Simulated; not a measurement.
# IrHf, a composed functional: a self-consistent calculation at fixed positions

Program: an electronic-structure code (development build), plane waves with its own PAW datasets. The cell is a known structure type with other elements put in, at an estimated volume. It was generated, and needn't be a real material.

## Input

Lengths are in Å, energies in eV and positions fractional. Keys for the starting density, mixing and convergence are left out.

```yaml
crystal:
  lattice:
    - [3.244728, 0.0, 0.0]
    - [0.0, 3.244728, 0.0]
    - [0.0, 0.0, 3.244728]
  atoms:
    - { symbol: Ir, position: [0.5, 0.5, 0.5] }
    - { symbol: Hf, position: [0.0, 0.0, 0.0] }
kpoints:
  mp_grid: { grid: [4, 4, 4], shift: [0, 0, 0] }
magnetization:
  spin_polarized: false
scf:
  occupations: { method: fermi_dirac }
hamiltonian:
  pseudopotentials: { kind: paw }
  xc:
    exchange: pbe
    correlation: pbe
    exx: { coeff: 0.169, omega: 0.294 }
basis:
  ecutwfc: 420
```

## Result

The hybrid ran on the mesh above. Its free energy and density were then corrected to a 6×6×6 mesh, by adding the change that a PBE run showed between the two meshes.

- Free energy: -27659.7223 eV per cell, -13829.8611 eV per atom (its zero depends on the PAW datasets)
- Valence electrons: 43
- k-points at the start of the run: 10
- Spin: not polarised

Electrons near each atom are the smooth valence density's integral over a sphere (radii in Å: Ir 1.40, Hf 1.40). The spheres may overlap, only waves up to 11 Å⁻¹ are summed, and the values aren't ionic charges.

| Atom | Electrons |
|---|---|
| Ir 1 | 16.16 |
| Hf 2 | 24.12 |

Long-wave Fourier components of the smooth valence density, as its integral over the cell times exp(-iG·r), in electrons:

| h k l | d, Å | Re | Im |
|---|---|---|---|
| 0 0 1 | 3.245 | 7.49 | 0.00 |
| 0 1 0 | 3.245 | 7.49 | 0.00 |
| 1 0 0 | 3.245 | 7.49 | 0.00 |
| 0 1 1 | 2.294 | 21.1 | 0.00 |
| 0 1 -1 | 2.294 | 21.1 | 0.00 |
| 1 0 1 | 2.294 | 21.1 | 0.00 |
| 1 0 -1 | 2.294 | 21.1 | 0.00 |
| 1 1 0 | 2.294 | 21.1 | 0.00 |
| 1 -1 0 | 2.294 | 21.1 | 0.00 |
| 1 1 1 | 1.873 | 6.28 | 0.00 |
| 1 1 -1 | 1.873 | 6.28 | 0.00 |
| 1 -1 1 | 1.873 | 6.28 | 0.00 |
| 1 -1 -1 | 1.873 | 6.28 | 0.00 |
| 0 0 2 | 1.622 | 12.6 | 0.00 |

This state isn't known to be the ground state.
